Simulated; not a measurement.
# Au6In2, PBE: a self-consistent calculation at fixed positions

Program: an electronic-structure code (development build), plane waves with its own PAW datasets. The cell is strained, with displaced atoms. It was generated, and needn't be a real material.

## Input

Lengths are in Å, energies in eV and positions fractional. Keys for the starting density, mixing and convergence are left out.

```yaml
crystal:
  lattice:
    - [5.721328, 0.015974, 0.065767]
    - [0.012929, 4.578946, -0.026977]
    - [0.057961, -0.029376, 4.895154]
  atoms:
    - { symbol: Au, position: [0.978355, 0.456331, 0.64873] }
    - { symbol: Au, position: [0.505554, 0.015565, 0.316853] }
    - { symbol: In, position: [0.991619, 0.038208, 0.321863] }
    - { symbol: In, position: [0.504952, 0.517522, 0.665751] }
    - { symbol: Au, position: [0.269641, 0.009863, 0.852161] }
    - { symbol: Au, position: [0.776773, 0.994367, 0.813948] }
    - { symbol: Au, position: [0.735997, 0.503617, 0.162299] }
    - { symbol: Au, position: [0.23482, 0.496105, 0.186355] }
kpoints:
  mp_grid: { grid: [3, 4, 4], shift: [0.0, 0.0, 0.5] }
magnetization:
  spin_polarized: false
scf:
  occupations: { method: fermi_dirac, width: 0.0116 }
  lower_state_search: "off"
hamiltonian:
  pseudopotentials: { kind: paw }
  xc: pbe
basis:
  ecutwfc: 420
```

## Result

- Free energy: -90089.7286 eV per cell, -11261.2161 eV per atom (its zero depends on the PAW datasets)
- Energy extrapolated to zero smearing: -90089.7277 eV per cell
- Valence electrons: 140
- k-points at the start of the run: 24
- Spin: not polarised

Electrons near each atom are the smooth valence density's integral over a sphere (radii in Å: Au 1.40, In 1.40). The spheres may overlap, only waves up to 11 Å⁻¹ are summed, and the values aren't ionic charges.

| Atom | Electrons |
|---|---|
| Au 1 | 18.21 |
| Au 2 | 18.10 |
| In 3 | 11.87 |
| In 4 | 11.70 |
| Au 5 | 18.06 |
| Au 6 | 18.14 |
| Au 7 | 18.11 |
| Au 8 | 18.10 |

Long-wave Fourier components of the smooth valence density, as its integral over the cell times exp(-iG·r), in electrons:

| h k l | d, Å | Re | Im |
|---|---|---|---|
| 1 0 0 | 5.720 | 0.70 | 3.61 |
| 0 0 1 | 4.894 | 4.42 | -2.88 |
| 0 1 0 | 4.579 | 0.25 | -7.32 |
| 1 0 1 | 3.762 | -5.50 | 5.75 |
| 1 0 -1 | 3.676 | 1.24 | -11.0 |
| 1 1 0 | 3.585 | -9.93 | -6.38 |
| 1 -1 0 | 3.564 | -7.30 | 3.98 |
| 0 1 -1 | 3.364 | 4.50 | -6.21 |
| 0 1 1 | 3.324 | 3.00 | 11.5 |
| 1 -1 1 | 2.915 | 4.59 | -3.31 |
| 1 1 1 | 2.899 | 7.19 | 1.42 |
| 1 1 -1 | 2.885 | -0.81 | -2.64 |
| 2 0 0 | 2.860 | -7.13 | 4.90 |
| 1 -1 -1 | 2.849 | 6.15 | -8.21 |

This state isn't known to be the ground state.
